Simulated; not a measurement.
# Ba2WO6, a composed functional: a self-consistent calculation at fixed positions

Program: an electronic-structure code (development build), plane waves with its own PAW datasets. The cell is a crystal's, with a point defect. It was generated, and needn't be a real material.

## Input

Lengths are in Å, energies in eV and positions fractional. Keys for the starting density, mixing and convergence are left out.

```yaml
crystal:
  lattice:
    - [0.075585, 4.053282, 4.23897]
    - [4.03745, 0.133772, 4.180782]
    - [4.088013, 4.045658, 0.083209]
  atoms:
    - { symbol: Ba, position: [0.238112, 0.254901, 0.238369] }
    - { symbol: Ba, position: [0.748017, 0.743995, 0.747673] }
    - { symbol: W, position: [0.49733, 0.496999, 0.512555] }
    - { symbol: O, position: [0.742068, 0.264371, 0.27739] }
    - { symbol: O, position: [0.233817, 0.769931, 0.269741] }
    - { symbol: O, position: [0.287851, 0.720958, 0.723961] }
    - { symbol: O, position: [0.756247, 0.251764, 0.739615] }
    - { symbol: O, position: [0.28855, 0.246874, 0.733074] }
    - { symbol: O, position: [0.727391, 0.75165, 0.270101] }
kpoints:
  mp_grid: { grid: [4, 4, 4], shift: [0.5, 0.5, 0.0] }
magnetization:
  spin_polarized: false
scf:
  occupations: { method: fermi_dirac }
  lower_state_search: "off"
hamiltonian:
  pseudopotentials: { kind: paw }
  xc: { exchange: pbe, correlation: lda }
total_charge: 2
basis:
  ecutwfc: 420
```

## Result

- Free energy: -25968.5692 eV per cell, -2885.3966 eV per atom (its zero depends on the PAW datasets)
- Energy extrapolated to zero smearing: -25968.3207 eV per cell
- Valence electrons: 68
- k-points at the start of the run: 32
- Spin: not polarised

Electrons near each atom are the smooth valence density's integral over a sphere (radii in Å: Ba 1.40, W 1.40, O 0.95). The spheres may overlap, only waves up to 11 Å⁻¹ are summed, and the values aren't ionic charges.

| Atom | Electrons |
|---|---|
| Ba 1 | 7.32 |
| Ba 2 | 7.31 |
| W 3 | 13.59 |
| O 4 | 5.54 |
| O 5 | 5.44 |
| O 6 | 5.68 |
| O 7 | 5.49 |
| O 8 | 5.54 |
| O 9 | 5.46 |

Long-wave Fourier components of the smooth valence density, as its integral over the cell times exp(-iG·r), in electrons:

| h k l | d, Å | Re | Im |
|---|---|---|---|
| 1 1 1 | 4.797 | -13.7 | 0.60 |
| 1 0 0 | 4.676 | -12.4 | 0.09 |
| 0 0 1 | 4.670 | -13.6 | 0.90 |
| 0 1 0 | 4.588 | -11.0 | -0.31 |
| 1 1 0 | 4.166 | 8.99 | -0.59 |
| 0 1 1 | 4.023 | 9.11 | -2.50 |
| 1 0 1 | 3.979 | 8.94 | -3.11 |
| 2 1 1 | 2.929 | 5.18 | 0.62 |
| 1 2 1 | 2.902 | 4.96 | -0.22 |
| 1 0 -1 | 2.887 | 5.35 | 2.26 |
| 1 1 2 | 2.875 | 5.20 | 0.71 |
| 0 1 -1 | 2.829 | 4.47 | 1.05 |
| 1 -1 0 | 2.786 | 4.51 | 0.08 |
| 2 2 1 | 2.530 | -5.53 | 0.10 |

This state isn't known to be the ground state.
